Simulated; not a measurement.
# Rb2Sc2S4, PBE: a self-consistent calculation at fixed positions

Program: an electronic-structure code (development build), plane waves with its own PAW datasets. The cell is a slab in vacuum. It was generated, and needn't be a real material.

## Input

Lengths are in Å, energies in eV and positions fractional. Keys for the starting density, mixing and convergence are left out.

```yaml
crystal:
  lattice:
    - [7.957402, 0.0, 0.0]
    - [-1.801988, 6.308299, 0.0]
    - [0.0, 0.0, 19.71553915]
  atoms:
    - { symbol: Rb, position: [0.99176, 0.245442, 0.45419313] }
    - { symbol: Rb, position: [0.98609, 0.73648, 0.55167346] }
    - { symbol: Sc, position: [0.49522, 0.742028, 0.44668896] }
    - { symbol: Sc, position: [0.49907, 0.24632, 0.54616914] }
    - { symbol: S, position: [0.69256, 0.469048, 0.44635131] }
    - { symbol: S, position: [0.670264, 0.9956, 0.54839971] }
    - { symbol: S, position: [0.314153, 0.051594, 0.45220172] }
    - { symbol: S, position: [0.304557, 0.509596, 0.55364869] }
kpoints:
  mp_grid: { grid: [3, 3, 1], shift: [0.5, 0.5, 0.0] }
magnetization:
  spin_polarized: false
scf:
  occupations: { method: fermi_dirac }
hamiltonian:
  pseudopotentials: { kind: paw }
  xc: pbe
basis:
  ecutwfc: 420
efield:
  axis: 3
  dipole_correction: true
  amplitude: -0.126
```

## Result

- Free energy: -14423.4308 eV per cell, -1802.9288 eV per atom (its zero depends on the PAW datasets)
- Energy extrapolated to zero smearing: -14423.4303 eV per cell
- Valence electrons: 64
- k-points at the start of the run: 5
- Spin: not polarised

Electrons near each atom are the smooth valence density's integral over a sphere (radii in Å: Rb 1.40, Sc 1.40, S 1.32). The spheres may overlap, only waves up to 11 Å⁻¹ are summed, and the values aren't ionic charges.

| Atom | Electrons |
|---|---|
| Rb 1 | 7.48 |
| Rb 2 | 7.46 |
| Sc 3 | 9.23 |
| Sc 4 | 9.52 |
| S 5 | 5.24 |
| S 6 | 5.30 |
| S 7 | 5.26 |
| S 8 | 5.23 |

Long-wave Fourier components of the smooth valence density, as its integral over the cell times exp(-iG·r), in electrons:

| h k l | d, Å | Re | Im |
|---|---|---|---|
| 0 0 1 | 19.715 | -59.8 | -0.08 |
| 0 0 2 | 9.858 | 48.3 | 0.14 |
| 1 0 0 | 7.651 | -12.7 | 0.42 |
| 1 0 1 | 7.133 | 12.2 | 0.09 |
| 1 0 -1 | 7.133 | 11.5 | -0.87 |
| 0 0 3 | 6.572 | -32.4 | -0.16 |
| 0 1 0 | 6.308 | -0.83 | -2.33 |
| 1 0 2 | 6.044 | -10.2 | -0.47 |
| 1 0 -2 | 6.044 | -9.14 | 1.08 |
| 0 1 1 | 6.008 | 0.83 | 2.38 |
| 0 1 -1 | 6.008 | 0.48 | 2.33 |
| 1 -1 0 | 5.695 | -0.55 | -0.75 |
| 1 -1 1 | 5.472 | 3.57 | 0.30 |
| 1 -1 -1 | 5.472 | -2.47 | 1.19 |

This state isn't known to be the ground state.
